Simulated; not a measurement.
# CoLa2Sn8, PBE with spin-orbit coupling: a self-consistent calculation at fixed positions

Program: an electronic-structure code (development build), plane waves with its own PAW datasets. The cell is a known structure type with other elements put in, at an estimated volume. It was generated, and needn't be a real material.

## Input

Lengths are in Å, energies in eV and positions fractional. Keys for the starting density, mixing and convergence are left out.

```yaml
crystal:
  lattice:
    - [4.676045, 0.0, 0.0]
    - [0.0, 4.676045, 0.0]
    - [0.0, 0.0, 12.286313]
  atoms:
    - { symbol: Co, position: [0.0, 0.0, 0.0] }
    - { symbol: La, position: [0.0, 0.0, 0.30627] }
    - { symbol: La, position: [0.0, 0.0, 0.69373] }
    - { symbol: Sn, position: [0.5, 0.0, 0.5] }
    - { symbol: Sn, position: [0.0, 0.5, 0.5] }
    - { symbol: Sn, position: [0.5, 0.0, 0.11788] }
    - { symbol: Sn, position: [0.0, 0.5, 0.11788] }
    - { symbol: Sn, position: [0.5, 0.0, 0.88212] }
    - { symbol: Sn, position: [0.0, 0.5, 0.88212] }
    - { symbol: Sn, position: [0.5, 0.5, 0.30368] }
    - { symbol: Sn, position: [0.5, 0.5, 0.69632] }
kpoints:
  mp_grid: { grid: [4, 4, 2], shift: [0.0, 0.0, 0.5] }
magnetization:
  noncollinear: true
  spin_orbit: true
scf:
  occupations: { method: fermi_dirac }
hamiltonian:
  pseudopotentials: { kind: paw_fr }
  xc: pbe
basis:
  ecutwfc: 420
```

## Result

- Free energy: -65852.4691 eV per cell, -5986.5881 eV per atom (its zero depends on the PAW datasets)
- Energy extrapolated to zero smearing: -65852.3760 eV per cell
- Valence electrons: 151
- k-points at the start of the run: 6
- Spin: spinor wavefunctions, with every site's spin moment under 0.01 μB

Electrons near each atom are the smooth valence density's integral over a sphere (radii in Å: Co 1.39, La 1.40, Sn 1.40). The spheres may overlap, only waves up to 11 Å⁻¹ are summed, and the values aren't ionic charges.

| Atom | Electrons |
|---|---|
| Co 1 | 16.64 |
| La 2 | 8.33 |
| La 3 | 8.33 |
| Sn 4 | 12.26 |
| Sn 5 | 12.26 |
| Sn 6 | 12.29 |
| Sn 7 | 12.29 |
| Sn 8 | 12.29 |
| Sn 9 | 12.29 |
| Sn 10 | 12.27 |
| Sn 11 | 12.27 |

Long-wave Fourier components of the smooth valence density, as its integral over the cell times exp(-iG·r), in electrons:

| h k l | d, Å | Re | Im |
|---|---|---|---|
| 0 0 1 | 12.286 | 13.4 | 0.00 |
| 0 0 2 | 6.143 | 12.6 | 0.00 |
| 0 1 0 | 4.676 | 7.11 | 0.00 |
| 1 0 0 | 4.676 | 7.11 | 0.00 |
| 0 1 1 | 4.370 | 17.1 | 0.00 |
| 0 1 -1 | 4.370 | 17.1 | 0.00 |
| 1 0 1 | 4.370 | 17.1 | 0.00 |
| 1 0 -1 | 4.370 | 17.1 | 0.00 |
| 0 0 3 | 4.095 | -2.67 | 0.00 |
| 0 1 2 | 3.721 | 20.6 | 0.00 |
| 0 1 -2 | 3.721 | 20.6 | 0.00 |
| 1 0 2 | 3.721 | 20.6 | 0.00 |
| 1 0 -2 | 3.721 | 20.6 | 0.00 |
| 1 1 0 | 3.307 | -12.8 | 0.00 |

This state isn't known to be the ground state.
